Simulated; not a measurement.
# InK3O8CF, PBE: a self-consistent calculation at fixed positions

Program: an electronic-structure code (development build), plane waves with its own PAW datasets. The cell is a crystal's, with a point defect. It was generated, and needn't be a real material.

## Input

Lengths are in Å, energies in eV and positions fractional. Keys for the starting density, mixing and convergence are left out.

```yaml
crystal:
  lattice:
    - [4.674551, 4.85922, -0.061675]
    - [4.858581, -5.037371, 0.051457]
    - [3.227009, -0.002973, -5.027418]
  atoms:
    - { symbol: In, position: [0.407813, 0.407161, 0.799222] }
    - { symbol: K, position: [0.011658, 0.003089, 0.713195] }
    - { symbol: K, position: [0.767317, 0.335573, 0.162979] }
    - { symbol: K, position: [0.341491, 0.781659, 0.157023] }
    - { symbol: O, position: [0.311098, 0.308849, 0.141414] }
    - { symbol: O, position: [0.665168, 0.665079, 0.725929] }
    - { symbol: O, position: [0.666535, 0.662573, 0.33223] }
    - { symbol: O, position: [0.924787, 0.924073, 0.309693] }
    - { symbol: O, position: [0.439841, 0.164047, 0.697079] }
    - { symbol: O, position: [0.16538, 0.43691, 0.704023] }
    - { symbol: O, position: [0.650323, 0.227446, 0.734458] }
    - { symbol: O, position: [0.231718, 0.648616, 0.73151] }
    - { symbol: C, position: [0.756771, 0.754899, 0.443188] }
    - { symbol: F, position: [0.431876, 0.816236, 0.630861] }
kpoints:
  mp_grid: { grid: [3, 3, 4], shift: [0.0, 0.5, 0.5] }
magnetization:
  spin_polarized: false
scf:
  occupations: { method: fermi_dirac }
  lower_state_search: "off"
hamiltonian:
  pseudopotentials: { kind: paw }
  xc: pbe
basis:
  ecutwfc: 420
```

## Result

- Free energy: -15796.3977 eV per cell, -1128.3141 eV per atom (its zero depends on the PAW datasets)
- Energy extrapolated to zero smearing: -15796.1904 eV per cell
- Valence electrons: 99
- k-points at the start of the run: 18
- Spin: not polarised

Electrons near each atom are the smooth valence density's integral over a sphere (radii in Å: In 1.40, K 1.40, O 0.95, C 1.06, F 0.96). The spheres may overlap, only waves up to 11 Å⁻¹ are summed, and the values aren't ionic charges.

| Atom | Electrons |
|---|---|
| In 1 | 12.79 |
| K 2 | 7.79 |
| K 3 | 7.81 |
| K 4 | 7.81 |
| O 5 | 5.67 |
| O 6 | 5.74 |
| O 7 | 5.82 |
| O 8 | 5.77 |
| O 9 | 5.53 |
| O 10 | 5.56 |
| O 11 | 5.49 |
| O 12 | 5.57 |
| C 13 | 5.06 |
| F 14 | 6.67 |

Long-wave Fourier components of the smooth valence density, as its integral over the cell times exp(-iG·r), in electrons:

| h k l | d, Å | Re | Im |
|---|---|---|---|
| 0 1 0 | 6.363 | -9.01 | 2.84 |
| 1 0 0 | 6.096 | -18.6 | -5.66 |
| 0 1 1 | 5.106 | 0.44 | -18.3 |
| 1 0 1 | 5.082 | 12.5 | -18.4 |
| 0 0 1 | 5.023 | -4.69 | 20.4 |
| 1 -1 0 | 4.945 | 13.6 | 3.29 |
| 1 1 1 | 4.557 | -8.93 | 5.27 |
| 1 1 0 | 4.006 | 10.1 | 5.66 |
| 1 -1 1 | 3.565 | -7.27 | -1.30 |
| 1 -1 -1 | 3.484 | -0.99 | -3.40 |
| 0 2 1 | 3.401 | 7.59 | 15.7 |
| 0 1 -1 | 3.327 | -12.4 | -6.01 |
| 2 0 1 | 3.304 | 2.60 | 20.1 |
| 1 0 -1 | 3.255 | -13.5 | 3.93 |

This state isn't known to be the ground state.
